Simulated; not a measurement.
# Cs2SrAl2, PBE: a self-consistent calculation at fixed positions

Program: an electronic-structure code (development build), plane waves with its own PAW datasets. The cell is disordered. It was generated, and needn't be a real material.

## Input

Lengths are in Å, energies in eV and positions fractional. Keys for the starting density, mixing and convergence are left out.

```yaml
crystal:
  lattice:
    - [6.138285, -1.246211, 1.11688]
    - [0.450688, 4.418939, -0.08695]
    - [0.555562, -0.134008, 5.800934]
  atoms:
    - { symbol: Cs, position: [0.109745, 0.764414, 0.87926] }
    - { symbol: Cs, position: [0.594811, 0.326919, 0.825826] }
    - { symbol: Sr, position: [0.505238, 0.816851, 0.315793] }
    - { symbol: Al, position: [0.970317, 0.552363, 0.397978] }
    - { symbol: Al, position: [0.226686, 0.264869, 0.502148] }
kpoints:
  mp_grid: { grid: [3, 4, 3], shift: [0.0, 0.0, 0.5] }
magnetization:
  spin_polarized: false
scf:
  occupations: { method: fermi_dirac }
  lower_state_search: "off"
hamiltonian:
  pseudopotentials: { kind: paw }
  xc: pbe
basis:
  ecutwfc: 420
```

## Result

- Free energy: -15956.2046 eV per cell, -3191.2409 eV per atom (its zero depends on the PAW datasets)
- Energy extrapolated to zero smearing: -15956.1435 eV per cell
- Valence electrons: 34
- k-points at the start of the run: 19
- Spin: not polarised

Electrons near each atom are the smooth valence density's integral over a sphere (radii in Å: Cs 1.40, Sr 1.40, Al 1.40). The spheres may overlap, only waves up to 11 Å⁻¹ are summed, and the values aren't ionic charges.

| Atom | Electrons |
|---|---|
| Cs 1 | 6.78 |
| Cs 2 | 6.75 |
| Sr 3 | 8.17 |
| Al 4 | 2.03 |
| Al 5 | 2.23 |

Long-wave Fourier components of the smooth valence density, as its integral over the cell times exp(-iG·r), in electrons:

| h k l | d, Å | Re | Im |
|---|---|---|---|
| 1 0 0 | 6.096 | -5.81 | -2.03 |
| 0 0 1 | 5.611 | 0.67 | 1.72 |
| 1 0 1 | 4.827 | 2.38 | 4.47 |
| 0 1 0 | 4.420 | -0.87 | 5.44 |
| 1 -1 0 | 3.752 | -4.83 | -2.80 |
| 1 0 -1 | 3.666 | 2.07 | -3.90 |
| 0 1 -1 | 3.482 | -5.80 | 2.68 |
| 0 1 1 | 3.462 | 4.38 | -2.94 |
| 1 1 0 | 3.427 | 1.93 | -0.22 |
| 1 -1 1 | 3.398 | 8.35 | -5.34 |
| 1 1 1 | 3.137 | -1.94 | 10.3 |
| 2 0 0 | 3.048 | 6.27 | -6.04 |
| 2 0 1 | 3.044 | 3.63 | -6.53 |
| 1 -1 -1 | 2.899 | -8.30 | -4.87 |

This state isn't known to be the ground state.
